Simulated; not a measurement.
# Lu3Li3Re3, a composed functional: a self-consistent calculation at fixed positions

Program: an electronic-structure code (development build), plane waves with its own PAW datasets. The cell is a known structure type with other elements put in, then strained and with its atoms displaced. It was generated, and needn't be a real material.

## Input

Lengths are in Å, energies in eV and positions fractional. Keys for the starting density, mixing and convergence are left out.

```yaml
crystal:
  lattice:
    - [2.13467, 3.733121, 0.059101]
    - [-2.341606, 3.852595, 0.081884]
    - [-0.050592, 0.180754, 9.990808]
  atoms:
    - { symbol: Lu, position: [0.995465, 0.028856, 0.325206] }
    - { symbol: Lu, position: [0.997762, 0.987499, 0.66358] }
    - { symbol: Lu, position: [0.99904, 0.990387, 0.00488] }
    - { symbol: Li, position: [0.221469, 0.361954, 0.209261] }
    - { symbol: Li, position: [0.365535, 0.332998, 0.791327] }
    - { symbol: Li, position: [0.668113, 0.667581, 0.507387] }
    - { symbol: Re, position: [0.66686, 0.661553, 0.137965] }
    - { symbol: Re, position: [0.629201, 0.688386, 0.850995] }
    - { symbol: Re, position: [0.317979, 0.384345, 0.49973] }
kpoints:
  mp_grid: { grid: [4, 3, 1], shift: [0, 0, 0] }
magnetization:
  spin_polarized: false
scf:
  occupations: { method: fermi_dirac }
hamiltonian:
  pseudopotentials: { kind: paw }
  xc:
    exchange: hjs_pbesol
    correlation: pbesol
    exx: { coeff: 0.338, omega: 0.165 }
basis:
  ecutwfc: 420
```

## Result

The hybrid ran on the mesh above. Its free energy and density were then corrected to a 5×5×2 mesh, by adding the change that a PBEsol run showed between the two meshes.

- Free energy: -76917.1429 eV per cell, -8546.3492 eV per atom (its zero depends on the PAW datasets)
- Valence electrons: 129
- k-points at the start of the run: 7
- Spin: not polarised

Electrons near each atom are the smooth valence density's integral over a sphere (radii in Å: Lu 1.40, Li 1.40, Re 1.40). The spheres may overlap, only waves up to 11 Å⁻¹ are summed, and the values aren't ionic charges.

| Atom | Electrons |
|---|---|
| Lu 1 | 22.89 |
| Lu 2 | 22.91 |
| Lu 3 | 23.02 |
| Li 4 | 3.47 |
| Li 5 | 3.20 |
| Li 6 | 3.28 |
| Re 7 | 13.59 |
| Re 8 | 13.51 |
| Re 9 | 13.51 |

Long-wave Fourier components of the smooth valence density, as its integral over the cell times exp(-iG·r), in electrons:

| h k l | d, Å | Re | Im |
|---|---|---|---|
| 0 0 1 | 9.985 | 2.69 | -0.84 |
| 0 0 2 | 4.993 | 3.64 | -3.48 |
| 0 1 0 | 3.944 | 37.5 | 9.19 |
| 1 1 0 | 3.787 | 42.0 | -7.06 |
| 1 0 0 | 3.763 | 39.6 | 5.93 |
| 0 1 1 | 3.702 | -2.18 | 17.2 |
| 0 1 -1 | 3.635 | 8.13 | 16.3 |
| 1 1 1 | 3.584 | -5.66 | -15.6 |
| 1 0 1 | 3.534 | -1.28 | 10.7 |
| 1 0 -1 | 3.509 | -2.22 | 19.9 |
| 1 1 -1 | 3.499 | 2.80 | -15.8 |
| 0 0 3 | 3.329 | 23.7 | 0.68 |
| 0 1 2 | 3.136 | -0.81 | -3.39 |
| 1 1 2 | 3.071 | 2.39 | 8.06 |

This state isn't known to be the ground state.
